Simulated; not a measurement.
# SbS6Rb2, HSE06: a self-consistent calculation at fixed positions

Program: an electronic-structure code (development build), plane waves with its own PAW datasets. The cell is a known structure type with other elements put in, then strained and with its atoms displaced. It was generated, and needn't be a real material.

## Input

Lengths are in Å, energies in eV and positions fractional. Keys for the starting density, mixing and convergence are left out.

```yaml
crystal:
  lattice:
    - [-0.281021, 4.778518, 4.998734]
    - [4.996999, -0.181246, 4.898959]
    - [4.993927, 4.675671, -0.178174]
  atoms:
    - { symbol: Sb, position: [0.022234, 0.984173, 0.998043] }
    - { symbol: S, position: [0.775578, 0.247924, 0.192961] }
    - { symbol: S, position: [0.267026, 0.7928, 0.174956] }
    - { symbol: S, position: [0.255331, 0.747166, 0.734714] }
    - { symbol: S, position: [0.777008, 0.254601, 0.7527] }
    - { symbol: S, position: [0.221429, 0.25174, 0.757571] }
    - { symbol: S, position: [0.756005, 0.752729, 0.239689] }
    - { symbol: Rb, position: [0.276854, 0.226979, 0.276374] }
    - { symbol: Rb, position: [0.728561, 0.762253, 0.780762] }
kpoints:
  mp_grid: { grid: [2, 2, 2], shift: [0, 0, 0] }
magnetization:
  spin_polarized: false
scf:
  occupations: { method: fermi_dirac, width: 0.0179 }
hamiltonian:
  pseudopotentials: { kind: paw }
  xc: hse06
basis:
  ecutwfc: 420
```

## Result

The hybrid ran on the mesh above. Its free energy and density were then corrected to a 3×3×3 mesh, by adding the change that a PBE run showed between the two meshes.

- Free energy: -18440.2666 eV per cell, -2048.9185 eV per atom (its zero depends on the PAW datasets)
- Valence electrons: 69
- k-points at the start of the run: 8
- Spin: not polarised

Electrons near each atom are the smooth valence density's integral over a sphere (radii in Å: Sb 1.40, S 1.32, Rb 1.40). The spheres may overlap, only waves up to 11 Å⁻¹ are summed, and the values aren't ionic charges.

| Atom | Electrons |
|---|---|
| Sb 1 | 13.71 |
| S 2 | 5.14 |
| S 3 | 5.50 |
| S 4 | 5.05 |
| S 5 | 5.08 |
| S 6 | 5.16 |
| S 7 | 5.10 |
| Rb 8 | 7.47 |
| Rb 9 | 7.48 |

Long-wave Fourier components of the smooth valence density, as its integral over the cell times exp(-iG·r), in electrons:

| h k l | d, Å | Re | Im |
|---|---|---|---|
| 1 0 0 | 5.941 | 12.3 | -1.79 |
| 0 1 0 | 5.801 | 15.1 | 1.22 |
| 0 0 1 | 5.781 | 16.8 | 0.90 |
| 1 1 1 | 5.520 | 15.3 | -0.34 |
| 0 1 1 | 5.124 | 8.24 | 1.73 |
| 1 1 0 | 5.032 | 7.27 | -4.46 |
| 1 0 1 | 4.811 | 8.32 | 2.06 |
| 1 0 -1 | 3.694 | 13.3 | -0.55 |
| 1 -1 0 | 3.613 | 13.0 | -1.66 |
| 0 1 -1 | 3.510 | 13.6 | 4.01 |
| 1 2 1 | 3.495 | 13.0 | -3.27 |
| 2 1 1 | 3.446 | 12.9 | -2.69 |
| 1 1 2 | 3.410 | 13.4 | -6.21 |
| 1 -1 -1 | 3.162 | 10.6 | -1.44 |

This state isn't known to be the ground state.
